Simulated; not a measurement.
# Au6In2, PBE: a self-consistent calculation at fixed positions

Program: an electronic-structure code (development build), plane waves with its own PAW datasets. The cell matches entry 1510500 of the Crystallography Open Database, at 1.021 times its volume per atom.

## Input

Lengths are in Å, energies in eV and positions fractional. Keys for the starting density, mixing and convergence are left out.

```yaml
crystal:
  lattice:
    - [5.904234, 0.0, 0.0]
    - [0.0, 4.778563, 0.0]
    - [0.0, 0.0, 5.203459]
  atoms:
    - { symbol: Au, position: [0.0, 0.5, 0.67] }
    - { symbol: Au, position: [0.5, 0.0, 0.33] }
    - { symbol: In, position: [0.0, 0.0, 0.33] }
    - { symbol: In, position: [0.5, 0.5, 0.67] }
    - { symbol: Au, position: [0.25, 0.0, 0.833] }
    - { symbol: Au, position: [0.75, 0.0, 0.833] }
    - { symbol: Au, position: [0.75, 0.5, 0.167] }
    - { symbol: Au, position: [0.25, 0.5, 0.167] }
kpoints:
  mp_grid: { grid: [3, 4, 4], shift: [0.0, 0.5, 0.0] }
magnetization:
  spin_polarized: false
scf:
  occupations: { method: cold, width: 0.0787 }
  lower_state_search: "off"
hamiltonian:
  pseudopotentials: { kind: paw }
  xc: pbe
basis:
  ecutwfc: 420
```

## Result

- Free energy: -90092.6574 eV per cell, -11261.5822 eV per atom (its zero depends on the PAW datasets)
- Energy extrapolated to zero smearing: -90092.6571 eV per cell
- Valence electrons: 140
- k-points at the start of the run: 12
- Spin: not polarised

Electrons near each atom are the smooth valence density's integral over a sphere (radii in Å: Au 1.40, In 1.40). The spheres may overlap, only waves up to 11 Å⁻¹ are summed, and the values aren't ionic charges.

| Atom | Electrons |
|---|---|
| Au 1 | 17.84 |
| Au 2 | 17.84 |
| In 3 | 11.46 |
| In 4 | 11.46 |
| Au 5 | 17.85 |
| Au 6 | 17.85 |
| Au 7 | 17.85 |
| Au 8 | 17.85 |

Long-wave Fourier components of the smooth valence density, as its integral over the cell times exp(-iG·r), in electrons:

| h k l | d, Å | Re | Im |
|---|---|---|---|
| 0 0 1 | 5.204 | 6.34 | 0.00 |
| 1 0 1 | 3.904 | 0.00 | 8.73 |
| 1 0 -1 | 3.904 | 0.00 | -8.73 |
| 1 1 0 | 3.714 | -9.74 | 0.00 |
| 1 -1 0 | 3.714 | -9.74 | 0.00 |
| 0 1 1 | 3.520 | 0.00 | 7.80 |
| 0 1 -1 | 3.520 | 0.00 | -7.80 |
| 1 1 1 | 3.023 | 4.08 | 0.00 |
| 1 1 -1 | 3.023 | 4.08 | 0.00 |
| 1 -1 1 | 3.023 | 4.08 | 0.00 |
| 1 -1 -1 | 3.023 | 4.08 | 0.00 |
| 2 0 0 | 2.952 | -8.28 | 0.00 |
| 0 0 2 | 2.602 | -38.3 | 0.00 |
| 2 0 1 | 2.568 | -35.7 | 0.00 |

This state isn't known to be the ground state.
